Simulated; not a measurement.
# ZrSrO3Ba2H2Br2, PBE: a self-consistent calculation at fixed positions

Program: an electronic-structure code (development build), plane waves with its own PAW datasets. The cell is a stack of two films. It was generated, and needn't be a real material.

## Input

Lengths are in Å, energies in eV and positions fractional. Keys for the starting density, mixing and convergence are left out.

```yaml
crystal:
  lattice:
    - [4.211696, 0.010338, -0.005419]
    - [0.010338, 4.217365, -0.004282]
    - [-0.015685, -0.012393, 12.373816]
  atoms:
    - { symbol: Zr, position: [0.148665, 0.475319, 0.221862] }
    - { symbol: Sr, position: [0.64887, 0.982474, 0.074706] }
    - { symbol: O, position: [0.657534, 0.471871, 0.221284] }
    - { symbol: O, position: [0.147209, 0.971456, 0.220745] }
    - { symbol: O, position: [0.14795, 0.472391, 0.070272] }
    - { symbol: Ba, position: [0.590595, 0.064333, 0.761603] }
    - { symbol: Ba, position: [0.096197, 0.565423, 0.531714] }
    - { symbol: H, position: [0.590473, 0.566888, 0.643561] }
    - { symbol: H, position: [0.085774, 0.059727, 0.645822] }
    - { symbol: Br, position: [0.597073, 0.057075, 0.432983] }
    - { symbol: Br, position: [0.0948, 0.57287, 0.8549] }
kpoints:
  mp_grid: { grid: [4, 4, 2], shift: [0.5, 0.0, 0.5] }
magnetization:
  spin_polarized: false
scf:
  occupations: { method: fermi_dirac }
  lower_state_search: "off"
hamiltonian:
  pseudopotentials: { kind: paw }
  xc: pbe
basis:
  ecutwfc: 420
```

## Result

- Free energy: -26941.2535 eV per cell, -2449.2049 eV per atom (its zero depends on the PAW datasets)
- Energy extrapolated to zero smearing: -26941.2535 eV per cell
- Valence electrons: 76
- k-points at the start of the run: 16
- Spin: not polarised

Electrons near each atom are the smooth valence density's integral over a sphere (radii in Å: Zr 1.40, Sr 1.40, O 0.95, Ba 1.40, H 0.66, Br 1.40). The spheres may overlap, only waves up to 11 Å⁻¹ are summed, and the values aren't ionic charges.

| Atom | Electrons |
|---|---|
| Zr 1 | 10.62 |
| Sr 2 | 7.97 |
| O 3 | 5.70 |
| O 4 | 5.70 |
| O 5 | 5.69 |
| Ba 6 | 7.42 |
| Ba 7 | 7.41 |
| H 8 | 0.67 |
| H 9 | 0.67 |
| Br 10 | 6.13 |
| Br 11 | 6.15 |

Long-wave Fourier components of the smooth valence density, as its integral over the cell times exp(-iG·r), in electrons:

| h k l | d, Å | Re | Im |
|---|---|---|---|
| 0 0 1 | 12.374 | 6.23 | -14.6 |
| 0 0 2 | 6.187 | -10.3 | -12.5 |
| 0 1 0 | 4.217 | -6.55 | -0.92 |
| 1 0 0 | 4.212 | 4.38 | -5.40 |
| 0 0 3 | 4.125 | -16.7 | 0.51 |
| 0 1 -1 | 3.994 | 0.00 | -6.01 |
| 1 0 -1 | 3.990 | 6.12 | 2.34 |
| 0 1 1 | 3.989 | -3.54 | 5.84 |
| 1 0 1 | 3.984 | -3.14 | -4.86 |
| 0 1 -2 | 3.488 | 1.96 | -0.52 |
| 1 0 -2 | 3.486 | 2.46 | 4.73 |
| 0 1 2 | 3.482 | 1.54 | 6.10 |
| 1 0 2 | 3.477 | -2.19 | -0.25 |
| 0 0 4 | 3.093 | 11.0 | -0.42 |

This state isn't known to be the ground state.
